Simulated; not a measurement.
# Ti4P4, PBE: a self-consistent calculation at fixed positions

Program: an electronic-structure code (development build), plane waves with its own PAW datasets. The cell is strained, with displaced atoms. It was generated, and needn't be a real material.

## Input

Lengths are in Å, energies in eV and positions fractional. Keys for the starting density, mixing and convergence are left out.

```yaml
crystal:
  lattice:
    - [3.615318, -0.020355, 0.105201]
    - [-1.825287, 2.9113, -0.122909]
    - [0.351867, -0.271544, 11.653424]
  atoms:
    - { symbol: Ti, position: [0.315754, 0.654357, 0.123558] }
    - { symbol: Ti, position: [0.67699, 0.314658, 0.625011] }
    - { symbol: Ti, position: [0.346899, 0.660113, 0.37624] }
    - { symbol: Ti, position: [0.669712, 0.33985, 0.873952] }
    - { symbol: P, position: [0.996388, 0.004732, 0.003157] }
    - { symbol: P, position: [0.012892, 0.006708, 0.499163] }
    - { symbol: P, position: [0.673843, 0.349933, 0.253761] }
    - { symbol: P, position: [0.349814, 0.693967, 0.750458] }
kpoints:
  mp_grid: { grid: [6, 6, 2], shift: [0.5, 0.0, 0.0] }
magnetization:
  spin_polarized: false
scf:
  occupations: { method: fermi_dirac }
  lower_state_search: "off"
hamiltonian:
  pseudopotentials: { kind: paw }
  xc: pbe
basis:
  ecutwfc: 420
```

## Result

- Free energy: -13030.1191 eV per cell, -1628.7649 eV per atom (its zero depends on the PAW datasets)
- Energy extrapolated to zero smearing: -13030.0387 eV per cell
- Valence electrons: 68
- k-points at the start of the run: 36
- Spin: not polarised

Electrons near each atom are the smooth valence density's integral over a sphere (radii in Å: Ti 1.40, P 1.39). The spheres may overlap, only waves up to 11 Å⁻¹ are summed, and the values aren't ionic charges.

| Atom | Electrons |
|---|---|
| Ti 1 | 11.21 |
| Ti 2 | 11.18 |
| Ti 3 | 11.22 |
| Ti 4 | 11.20 |
| P 5 | 4.94 |
| P 6 | 4.91 |
| P 7 | 4.89 |
| P 8 | 4.94 |

Long-wave Fourier components of the smooth valence density, as its integral over the cell times exp(-iG·r), in electrons:

| h k l | d, Å | Re | Im |
|---|---|---|---|
| 0 0 1 | 11.629 | -0.14 | 0.08 |
| 0 0 2 | 5.814 | 0.16 | 0.09 |
| 0 0 3 | 3.876 | 0.08 | -0.66 |
| 1 -1 0 | 3.078 | -13.3 | 0.92 |
| 1 0 0 | 3.051 | -12.3 | 0.30 |
| 1 -1 1 | 3.032 | 14.7 | -2.20 |
| 1 0 1 | 2.970 | -14.2 | -0.59 |
| 1 0 -1 | 2.934 | 15.6 | -0.40 |
| 1 -1 -1 | 2.922 | -14.1 | 0.67 |
| 0 0 4 | 2.907 | -21.5 | -0.53 |
| 0 1 0 | 2.899 | -12.6 | -0.58 |
| 0 1 -1 | 2.844 | -14.9 | -0.81 |
| 1 -1 2 | 2.809 | 5.08 | 2.50 |
| 0 1 1 | 2.782 | 13.1 | 1.48 |

This state isn't known to be the ground state.
